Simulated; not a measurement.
# Sb2PrNi2, PBEsol: a self-consistent calculation at fixed positions

Program: an electronic-structure code (development build), plane waves with its own PAW datasets. The cell is strained, with displaced atoms. It was generated, and needn't be a real material.

## Input

Lengths are in Å, energies in eV and positions fractional. Keys for the starting density, mixing and convergence are left out.

```yaml
crystal:
  lattice:
    - [0.01456, 4.594409, 0.112432]
    - [4.478785, 0.01456, 0.023145]
    - [2.220428, 2.176991, -4.82995]
  atoms:
    - { symbol: Sb, position: [0.398847, 0.329959, 0.276381] }
    - { symbol: Sb, position: [0.682248, 0.692101, 0.650505] }
    - { symbol: Pr, position: [0.009452, 0.990864, 0.020273] }
    - { symbol: Ni, position: [0.760686, 0.250912, 0.41347] }
    - { symbol: Ni, position: [0.225983, 0.660889, 0.541447] }
kpoints:
  mp_grid: { grid: [4, 5, 4], shift: [0.0, 0.0, 0.5] }
magnetization:
  spin_polarized: false
scf:
  occupations: { method: gaussian, width: 0.0101 }
  lower_state_search: "off"
hamiltonian:
  pseudopotentials: { kind: paw }
  xc: pbesol
basis:
  ecutwfc: 420
```

## Result

- Free energy: -31267.8396 eV per cell, -6253.5679 eV per atom (its zero depends on the PAW datasets)
- Energy extrapolated to zero smearing: -31267.8390 eV per cell
- Valence electrons: 79
- k-points at the start of the run: 40
- Spin: not polarised

Electrons near each atom are the smooth valence density's integral over a sphere (radii in Å: Sb 1.40, Pr 1.40, Ni 1.38). The spheres may overlap, only waves up to 11 Å⁻¹ are summed, and the values aren't ionic charges.

| Atom | Electrons |
|---|---|
| Sb 1 | 13.59 |
| Sb 2 | 13.43 |
| Pr 3 | 10.41 |
| Ni 4 | 18.32 |
| Ni 5 | 17.91 |

Long-wave Fourier components of the smooth valence density, as the integral over the cell of the density times exp(-iG·r), in electrons:

| h k l | d, Å | Re | Im |
|---|---|---|---|
| 0 0 1 | 4.893 | -29.2 | -7.47 |
| 1 0 0 | 4.239 | -2.07 | 3.23 |
| 0 1 0 | 4.088 | -9.56 | -1.26 |
| 1 0 1 | 4.077 | 6.14 | 0.39 |
| 0 1 1 | 4.057 | -10.1 | -4.47 |
| 1 1 1 | 3.215 | -0.59 | -15.2 |
| 1 -1 0 | 3.196 | -3.18 | 2.43 |
| 1 1 0 | 2.741 | 20.8 | 9.97 |
| 1 0 -1 | 2.724 | 5.98 | -5.72 |
| 1 -1 -1 | 2.710 | 26.0 | -8.25 |
| 0 1 -1 | 2.650 | 35.7 | -1.61 |
| 1 -1 1 | 2.642 | 16.1 | -3.51 |
| 1 1 2 | 2.636 | 18.3 | 11.4 |
| 0 1 2 | 2.624 | 28.8 | 11.5 |

This state isn't known to be the ground state. Spin polarisation was switched off, and a magnetic state may lie much lower.
